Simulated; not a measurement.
# In6Tb2, PBE: a self-consistent calculation at fixed positions

Program: an electronic-structure code (development build), plane waves with its own PAW datasets. The cell is strained, with displaced atoms. It was generated, and needn't be a real material.

## Input

Lengths are in Å, energies in eV and positions fractional. Keys for the starting density, mixing and convergence are left out.

```yaml
crystal:
  lattice:
    - [4.498047, 0.08477, -4.544696]
    - [-0.03488, 4.492208, -0.119651]
    - [4.544603, -0.154531, 4.591252]
  atoms:
    - { symbol: In, position: [0.234234, 0.534777, 0.754322] }
    - { symbol: In, position: [0.775833, 0.52812, 0.255139] }
    - { symbol: In, position: [0.988325, 0.982185, 0.515919] }
    - { symbol: In, position: [0.546231, 0.052638, 0.022946] }
    - { symbol: In, position: [0.267087, 0.457618, 0.234012] }
    - { symbol: In, position: [0.723493, 0.535009, 0.772417] }
    - { symbol: Tb, position: [0.014669, 0.013998, 0.006245] }
    - { symbol: Tb, position: [0.523681, 0.072974, 0.552139] }
kpoints:
  mp_grid: { grid: [3, 4, 3], shift: [0.5, 0.5, 0.0] }
magnetization:
  spin_polarized: false
scf:
  occupations: { method: fermi_dirac }
  lower_state_search: "off"
hamiltonian:
  pseudopotentials: { kind: paw }
  xc: pbe
basis:
  ecutwfc: 420
```

## Result

- Free energy: -53466.4528 eV per cell, -6683.3066 eV per atom (its zero depends on the PAW datasets)
- Energy extrapolated to zero smearing: -53465.6352 eV per cell
- Valence electrons: 116
- k-points at the start of the run: 18
- Spin: not polarised

Electrons near each atom are the smooth valence density's integral over a sphere (radii in Å: In 1.40, Tb 1.40). The spheres may overlap, only waves up to 11 Å⁻¹ are summed, and the values aren't ionic charges.

| Atom | Electrons |
|---|---|
| In 1 | 11.56 |
| In 2 | 11.55 |
| In 3 | 11.54 |
| In 4 | 11.61 |
| In 5 | 11.54 |
| In 6 | 11.63 |
| Tb 7 | 17.02 |
| Tb 8 | 17.02 |

Long-wave Fourier components of the smooth valence density, as its integral over the cell times exp(-iG·r), in electrons:

| h k l | d, Å | Re | Im |
|---|---|---|---|
| 0 0 1 | 6.454 | 3.49 | 4.22 |
| 1 0 0 | 6.392 | 0.42 | 4.83 |
| 1 0 -1 | 4.563 | 9.37 | 2.61 |
| 1 0 1 | 4.521 | 8.78 | -5.75 |
| 0 1 0 | 4.487 | 8.60 | -6.57 |
| 0 1 -1 | 3.770 | 2.79 | -2.41 |
| 1 1 0 | 3.719 | -0.06 | 12.5 |
| 1 -1 0 | 3.628 | 4.54 | -5.19 |
| 0 1 1 | 3.604 | -3.67 | 3.67 |
| 1 1 -1 | 3.287 | 8.76 | -8.16 |
| 0 0 2 | 3.227 | 5.82 | -10.8 |
| 1 -1 1 | 3.209 | 8.28 | -1.17 |
| 2 0 0 | 3.196 | 7.39 | -8.97 |
| 1 1 1 | 3.161 | 5.47 | -2.98 |

This state isn't known to be the ground state.
